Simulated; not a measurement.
# Ti4Cl4F4, PBE with on-site exact exchange: a self-consistent calculation at fixed positions

Program: an electronic-structure code (development build), plane waves with its own PAW datasets. The cell is a known structure type with other elements put in, at an estimated volume. It was generated, and needn't be a real material.

## Input

Lengths are in Å, energies in eV and positions fractional. Keys for the starting density, mixing and convergence are left out.

```yaml
crystal:
  lattice:
    - [7.72197185, 0.0, 0.0]
    - [0.0, 3.44330611, 0.0]
    - [0.0, 0.0, 8.1803995]
  atoms:
    - { symbol: Ti, position: [0.0, 0.5, 0.122], spin: 1.0 }
    - { symbol: Ti, position: [0.5, 0.5, 0.122], spin: 1.0 }
    - { symbol: Ti, position: [0.25, 0.0, 0.878], spin: -1.0 }
    - { symbol: Ti, position: [0.75, 0.0, 0.878], spin: -1.0 }
    - { symbol: Cl, position: [0.0, 0.0, 0.32] }
    - { symbol: Cl, position: [0.5, 0.0, 0.32] }
    - { symbol: Cl, position: [0.25, 0.5, 0.68] }
    - { symbol: Cl, position: [0.75, 0.5, 0.68] }
    - { symbol: F, position: [0.0, 0.0, 0.935] }
    - { symbol: F, position: [0.5, 0.0, 0.935] }
    - { symbol: F, position: [0.25, 0.5, 0.065] }
    - { symbol: F, position: [0.75, 0.5, 0.065] }
kpoints:
  mp_grid: { grid: [3, 5, 3], shift: [0.5, 0.5, 0.5] }
magnetization:
  spin_polarized: true
scf:
  occupations: { method: fermi_dirac }
hamiltonian:
  pseudopotentials: { kind: paw }
  xc: pbe
  hubbard:
    projectors: all-electron-ortho-atomic
    sites: [{ species: Ti, l: d, exx: { coeff: 0.33 } }]
basis:
  ecutwfc: 420
```

## Result

- Free energy: -17547.3196 eV per cell, -1462.2766 eV per atom (its zero depends on the PAW datasets)
- Energy extrapolated to zero smearing: -17547.3196 eV per cell
- Valence electrons: 104
- k-points at the start of the run: 12
- Spin: collinear
- Total spin moment of the cell: about 0.0 μB

Electrons near each atom are the smooth valence density's integral over a sphere (radii in Å: Ti 1.40, Cl 1.28, F 0.96). The spheres may overlap, only waves up to 11 Å⁻¹ are summed, and the values aren't ionic charges. The spin moments are the program's own, from other spheres that don't overlap.

| Atom | Electrons | Spin moment, μB |
|---|---|---|
| Ti 1 | 11.22 | 1.26 |
| Ti 2 | 11.22 | 1.26 |
| Ti 3 | 11.22 | -1.26 |
| Ti 4 | 11.22 | -1.26 |
| Cl 5 | 6.34 | 0.02 |
| Cl 6 | 6.34 | 0.02 |
| Cl 7 | 6.34 | -0.02 |
| Cl 8 | 6.34 | -0.02 |
| F 9 | 6.83 | -0.01 |
| F 10 | 6.83 | -0.01 |
| F 11 | 6.83 | 0.01 |
| F 12 | 6.83 | 0.01 |

Long-wave Fourier components of the smooth valence density, as its integral over the cell times exp(-iG·r), in electrons:

| h k l | d, Å | Re | Im |
|---|---|---|---|
| 0 0 1 | 8.180 | 45.2 | 0.00 |
| 0 0 2 | 4.090 | 5.43 | 0.00 |
| 2 0 1 | 3.492 | 0.00 | -28.9 |
| 2 0 -1 | 3.492 | 0.00 | 28.9 |
| 0 1 1 | 3.174 | 0.00 | 15.8 |
| 0 1 -1 | 3.174 | 0.00 | -15.8 |
| 2 0 2 | 2.808 | 0.00 | -3.17 |
| 2 0 -2 | 2.808 | 0.00 | 3.17 |
| 0 0 3 | 2.727 | 0.29 | 0.00 |
| 0 1 2 | 2.634 | 0.00 | 49.7 |
| 0 1 -2 | 2.634 | 0.00 | -49.7 |
| 2 1 0 | 2.570 | 4.89 | 0.00 |
| 2 -1 0 | 2.570 | 4.89 | 0.00 |
| 2 1 1 | 2.452 | -4.23 | 0.00 |

This state isn't known to be the ground state.
